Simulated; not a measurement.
# LuBe6Ge6, r2SCAN: a self-consistent calculation at fixed positions

Program: an electronic-structure code (development build), plane waves with its own PAW datasets. The cell is a known structure type with other elements put in, then strained and with its atoms displaced. It was generated, and needn't be a real material.

## Input

Lengths are in Å, energies in eV and positions fractional. Keys for the starting density, mixing and convergence are left out.

```yaml
crystal:
  lattice:
    - [2.464376, 4.272572, 0.001646]
    - [-2.446296, 4.262133, 0.017839]
    - [-0.025276, 0.01756, 7.689684]
  atoms:
    - { symbol: Lu, position: [0.014635, 0.987496, 0.006975] }
    - { symbol: Be, position: [0.49333, 0.528137, 0.240201] }
    - { symbol: Be, position: [0.494066, 0.999626, 0.251361] }
    - { symbol: Be, position: [0.006609, 0.498406, 0.250597] }
    - { symbol: Be, position: [0.977202, 0.507197, 0.744389] }
    - { symbol: Be, position: [0.510404, 0.005919, 0.742169] }
    - { symbol: Be, position: [0.495894, 0.493013, 0.747928] }
    - { symbol: Ge, position: [0.327409, 0.339003, 0.490731] }
    - { symbol: Ge, position: [0.664957, 0.656899, 0.502422] }
    - { symbol: Ge, position: [0.31052, 0.354936, 0.994441] }
    - { symbol: Ge, position: [0.663687, 0.669513, 0.009427] }
    - { symbol: Ge, position: [0.985541, 0.010357, 0.339486] }
    - { symbol: Ge, position: [0.001227, 0.009857, 0.640963] }
kpoints:
  mp_grid: { grid: [4, 4, 3], shift: [0.5, 0.5, 0.0] }
magnetization:
  spin_polarized: false
scf:
  occupations: { method: fermi_dirac }
  lower_state_search: "off"
hamiltonian:
  pseudopotentials: { kind: paw }
  xc: r2scan
basis:
  ecutwfc: 500
```

## Result

- Free energy: -41116.8692 eV per cell, -3162.8361 eV per atom (its zero depends on the PAW datasets)
- Energy extrapolated to zero smearing: -41116.8016 eV per cell
- Valence electrons: 121
- k-points at the start of the run: 24
- Spin: not polarised

Electrons near each atom are the smooth valence density's integral over a sphere (radii in Å: Lu 1.40, Be 1.31, Ge 1.40). The spheres may overlap, only waves up to 11 Å⁻¹ are summed, and the values aren't ionic charges.

| Atom | Electrons |
|---|---|
| Lu 1 | 23.20 |
| Be 2 | 2.20 |
| Be 3 | 2.15 |
| Be 4 | 2.19 |
| Be 5 | 2.11 |
| Be 6 | 2.06 |
| Be 7 | 2.10 |
| Ge 8 | 13.24 |
| Ge 9 | 13.25 |
| Ge 10 | 13.35 |
| Ge 11 | 13.38 |
| Ge 12 | 13.32 |
| Ge 13 | 13.21 |

Long-wave Fourier components of the smooth valence density, as its integral over the cell times exp(-iG·r), in electrons:

| h k l | d, Å | Re | Im |
|---|---|---|---|
| 0 0 1 | 7.689 | 8.03 | -2.85 |
| 1 1 0 | 4.267 | 18.7 | -1.29 |
| 1 0 0 | 4.264 | 19.6 | -1.96 |
| 0 1 0 | 4.248 | 16.0 | 1.12 |
| 0 0 2 | 3.845 | 50.5 | -2.48 |
| 1 1 1 | 3.739 | 6.47 | -0.85 |
| 1 0 -1 | 3.735 | 6.81 | -1.63 |
| 0 1 1 | 3.731 | 6.77 | 2.06 |
| 1 1 -1 | 3.724 | 5.66 | 1.66 |
| 1 0 1 | 3.724 | 8.25 | -4.00 |
| 0 1 -1 | 3.706 | 5.97 | 4.67 |
| 1 1 2 | 2.863 | -10.3 | -2.94 |
| 0 1 2 | 2.862 | -6.06 | -0.12 |
| 1 0 -2 | 2.860 | -7.74 | -0.64 |

This state isn't known to be the ground state.
